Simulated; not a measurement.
# IrRb2F6, r2SCAN: a self-consistent calculation at fixed positions

Program: an electronic-structure code (development build), plane waves with its own PAW datasets. The cell matches entry 2216659 of the Crystallography Open Database, at 1.004 times its volume per atom.

## Input

Lengths are in Å, energies in eV and positions fractional. Keys for the starting density, mixing and convergence are left out.

```yaml
crystal:
  lattice:
    - [2.989578, 5.178101, 0.0]
    - [-2.989578, 5.178101, 0.0]
    - [0.0, 0.0, 4.799805]
  atoms:
    - { symbol: Ir, position: [0.0, 0.0, 0.5] }
    - { symbol: Rb, position: [0.6667, 0.6666, 0.20338] }
    - { symbol: Rb, position: [0.3333, 0.3334, 0.79662] }
    - { symbol: F, position: [0.15652, 0.15648, 0.2798] }
    - { symbol: F, position: [0.687, 0.15652, 0.2798] }
    - { symbol: F, position: [0.15648, 0.687, 0.2798] }
    - { symbol: F, position: [0.313, 0.84352, 0.7202] }
    - { symbol: F, position: [0.84352, 0.84348, 0.7202] }
    - { symbol: F, position: [0.84348, 0.313, 0.7202] }
kpoints:
  mp_grid: { grid: [4, 4, 4], shift: [0.0, 0.0, 0.0] }
magnetization:
  spin_polarized: false
scf:
  occupations: { method: fermi_dirac }
  lower_state_search: "off"
hamiltonian:
  pseudopotentials: { kind: paw }
  xc: r2scan
basis:
  ecutwfc: 500
```

## Result

- Free energy: -23367.6254 eV per cell, -2596.4028 eV per atom (its zero depends on the PAW datasets)
- Energy extrapolated to zero smearing: -23367.4963 eV per cell
- Valence electrons: 77
- k-points at the start of the run: 24
- Spin: not polarised

Electrons near each atom are the smooth valence density's integral over a sphere (radii in Å: Ir 1.40, Rb 1.40, F 0.96). The spheres may overlap, only waves up to 11 Å⁻¹ are summed, and the values aren't ionic charges.

| Atom | Electrons |
|---|---|
| Ir 1 | 16.59 |
| Rb 2 | 7.45 |
| Rb 3 | 7.45 |
| F 4 | 6.75 |
| F 5 | 6.75 |
| F 6 | 6.75 |
| F 7 | 6.75 |
| F 8 | 6.75 |
| F 9 | 6.75 |

Long-wave Fourier components of the smooth valence density, as its integral over the cell times exp(-iG·r), in electrons:

| h k l | d, Å | Re | Im |
|---|---|---|---|
| 1 1 0 | 5.178 | 16.5 | 0.00 |
| 1 0 0 | 5.178 | 16.5 | 0.00 |
| 0 1 0 | 5.178 | 16.5 | 0.00 |
| 0 0 1 | 4.800 | -16.7 | 0.00 |
| 1 1 1 | 3.520 | -13.7 | 0.00 |
| 1 1 -1 | 3.520 | -14.3 | 0.00 |
| 1 0 1 | 3.520 | -14.3 | 0.00 |
| 1 0 -1 | 3.520 | -13.7 | 0.00 |
| 0 1 1 | 3.520 | -14.3 | 0.00 |
| 0 1 -1 | 3.520 | -13.7 | 0.00 |
| 2 1 0 | 2.990 | 7.41 | 0.01 |
| 1 2 0 | 2.990 | 7.41 | -0.01 |
| 1 -1 0 | 2.990 | 7.41 | -0.01 |
| 2 2 0 | 2.589 | -9.79 | 0.00 |

This state isn't known to be the ground state.
